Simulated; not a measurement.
# SrF6Cr, r2SCAN: a self-consistent calculation at fixed positions

Program: an electronic-structure code (development build), plane waves with its own PAW datasets. The cell matches entry 1525279 of the Crystallography Open Database, at 1.038 times its volume per atom.

## Input

Lengths are in Å, energies in eV and positions fractional. Keys for the starting density, mixing and convergence are left out.

```yaml
crystal:
  lattice:
    - [3.59884371, 2.07779183, 2.31620954]
    - [-3.59884371, 2.07779183, 2.31620954]
    - [0.0, -4.15558367, 2.31620954]
  atoms:
    - { symbol: Sr, position: [0.5, 0.5, 0.5] }
    - { symbol: F, position: [0.263, 0.888, 0.263] }
    - { symbol: F, position: [0.263, 0.263, 0.888] }
    - { symbol: F, position: [0.888, 0.263, 0.263] }
    - { symbol: F, position: [0.737, 0.112, 0.737] }
    - { symbol: F, position: [0.112, 0.737, 0.737] }
    - { symbol: F, position: [0.737, 0.737, 0.112] }
    - { symbol: Cr, position: [0.0, 0.0, 0.0] }
kpoints:
  mp_grid: { grid: [4, 4, 4], shift: [0.5, 0.5, 0.5] }
magnetization:
  spin_polarized: true
scf:
  occupations: { method: fermi_dirac }
hamiltonian:
  pseudopotentials: { kind: paw }
  xc: r2scan
basis:
  ecutwfc: 500
```

## Result

- Free energy: -11805.3219 eV per cell, -1475.6652 eV per atom (its zero depends on the PAW datasets)
- Energy extrapolated to zero smearing: -11805.3062 eV per cell
- Valence electrons: 66
- k-points at the start of the run: 32 (the crystal's symmetry wasn't imposed)
- Spin: collinear
- Total spin moment of the cell: about 2.0 μB

Electrons near each atom are the smooth valence density's integral over a sphere (radii in Å: Sr 1.40, F 0.96, Cr 1.40). The spheres may overlap, only waves up to 11 Å⁻¹ are summed, and the values aren't ionic charges. The spin moments are the program's own, from other spheres that don't overlap.

| Atom | Electrons | Spin moment, μB |
|---|---|---|
| Sr 1 | 7.90 | 0.00 |
| F 2 | 6.75 | 0.00 |
| F 3 | 6.75 | 0.00 |
| F 4 | 6.75 | 0.02 |
| F 5 | 6.75 | 0.00 |
| F 6 | 6.75 | 0.02 |
| F 7 | 6.75 | 0.00 |
| Cr 8 | 15.16 | 1.63 |

Long-wave Fourier components of the smooth valence density, as its integral over the cell times exp(-iG·r), in electrons:

| h k l | d, Å | Re | Im |
|---|---|---|---|
| 1 0 0 | 4.640 | 12.2 | 0.00 |
| 0 1 0 | 4.640 | 12.1 | 0.00 |
| 0 0 1 | 4.640 | 12.1 | 0.00 |
| 1 -1 0 | 3.599 | 10.6 | 0.00 |
| 0 1 -1 | 3.599 | 10.6 | 0.00 |
| 1 0 -1 | 3.599 | 10.6 | 0.00 |
| 0 1 1 | 3.035 | 15.7 | 0.00 |
| 1 0 1 | 3.035 | 15.8 | 0.00 |
| 1 1 0 | 3.035 | 15.8 | 0.00 |
| 1 -1 1 | 2.844 | 13.8 | 0.00 |
| 1 -1 -1 | 2.844 | 13.7 | 0.00 |
| 1 1 -1 | 2.844 | 13.8 | 0.00 |
| 2 0 0 | 2.320 | -5.90 | 0.00 |
| 0 2 0 | 2.320 | -5.98 | 0.00 |

This state isn't known to be the ground state.
